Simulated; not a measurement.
# Ba2Cr2S4, PBE with spin-orbit coupling: a self-consistent calculation at fixed positions

Program: an electronic-structure code (development build), plane waves with its own PAW datasets. The cell matches entry 4321901 of the Crystallography Open Database, at 0.985 times its volume per atom.

## Input

Lengths are in Å, energies in eV and positions fractional. Keys for the starting density, mixing and convergence are left out.

```yaml
crystal:
  lattice:
    - [4.239564, 0.0, 0.0]
    - [0.0, 4.770728, 0.0]
    - [0.0, 0.0, 9.396277]
  atoms:
    - { symbol: Ba, position: [0.25, 0.75, 0.32245] }
    - { symbol: Ba, position: [0.75, 0.25, 0.67755] }
    - { symbol: Cr, position: [0.75, 0.25, 0.0906] }
    - { symbol: Cr, position: [0.25, 0.75, 0.9094] }
    - { symbol: S, position: [0.75, 0.75, 0.0557] }
    - { symbol: S, position: [0.25, 0.25, 0.9443] }
    - { symbol: S, position: [0.75, 0.25, 0.3473] }
    - { symbol: S, position: [0.25, 0.75, 0.6527] }
kpoints:
  mp_grid: { grid: [4, 4, 2], shift: [0.0, 0.0, 0.0] }
magnetization:
  noncollinear: true
  spin_orbit: true
scf:
  occupations: { method: fermi_dirac }
hamiltonian:
  pseudopotentials: { kind: paw_fr }
  xc: pbe
basis:
  ecutwfc: 420
```

## Result

- Free energy: -22280.4072 eV per cell, -2785.0509 eV per atom (its zero depends on the PAW datasets)
- Energy extrapolated to zero smearing: -22280.1851 eV per cell
- Valence electrons: 72
- k-points at the start of the run: 18
- Spin: spinor wavefunctions, with every site's spin moment under 0.01 μB

Electrons near each atom are the smooth valence density's integral over a sphere (radii in Å: Ba 1.40, Cr 1.40, S 1.32). The spheres may overlap, only waves up to 11 Å⁻¹ are summed, and the values aren't ionic charges.

| Atom | Electrons |
|---|---|
| Ba 1 | 7.37 |
| Ba 2 | 7.37 |
| Cr 3 | 13.25 |
| Cr 4 | 13.25 |
| S 5 | 5.43 |
| S 6 | 5.43 |
| S 7 | 5.35 |
| S 8 | 5.35 |

Long-wave Fourier components of the smooth valence density, as its integral over the cell times exp(-iG·r), in electrons:

| h k l | d, Å | Re | Im |
|---|---|---|---|
| 0 0 1 | 9.396 | 18.7 | 0.00 |
| 0 0 2 | 4.698 | 5.79 | 0.00 |
| 0 1 1 | 4.254 | -6.11 | 0.00 |
| 0 1 -1 | 4.254 | 6.11 | 0.00 |
| 1 0 1 | 3.864 | 11.3 | 0.00 |
| 1 0 -1 | 3.864 | -11.3 | 0.00 |
| 0 1 2 | 3.348 | -14.6 | 0.00 |
| 0 1 -2 | 3.348 | 14.6 | 0.00 |
| 1 1 0 | 3.169 | 27.0 | 0.00 |
| 1 -1 0 | 3.169 | -27.0 | 0.00 |
| 1 0 2 | 3.147 | 21.7 | 0.00 |
| 1 0 -2 | 3.147 | -21.7 | 0.00 |
| 0 0 3 | 3.132 | 13.0 | 0.00 |
| 1 1 1 | 3.003 | 4.70 | 0.00 |

A later search on this cell and these settings reached a state 325 meV per atom lower, so the state above isn't the ground state.
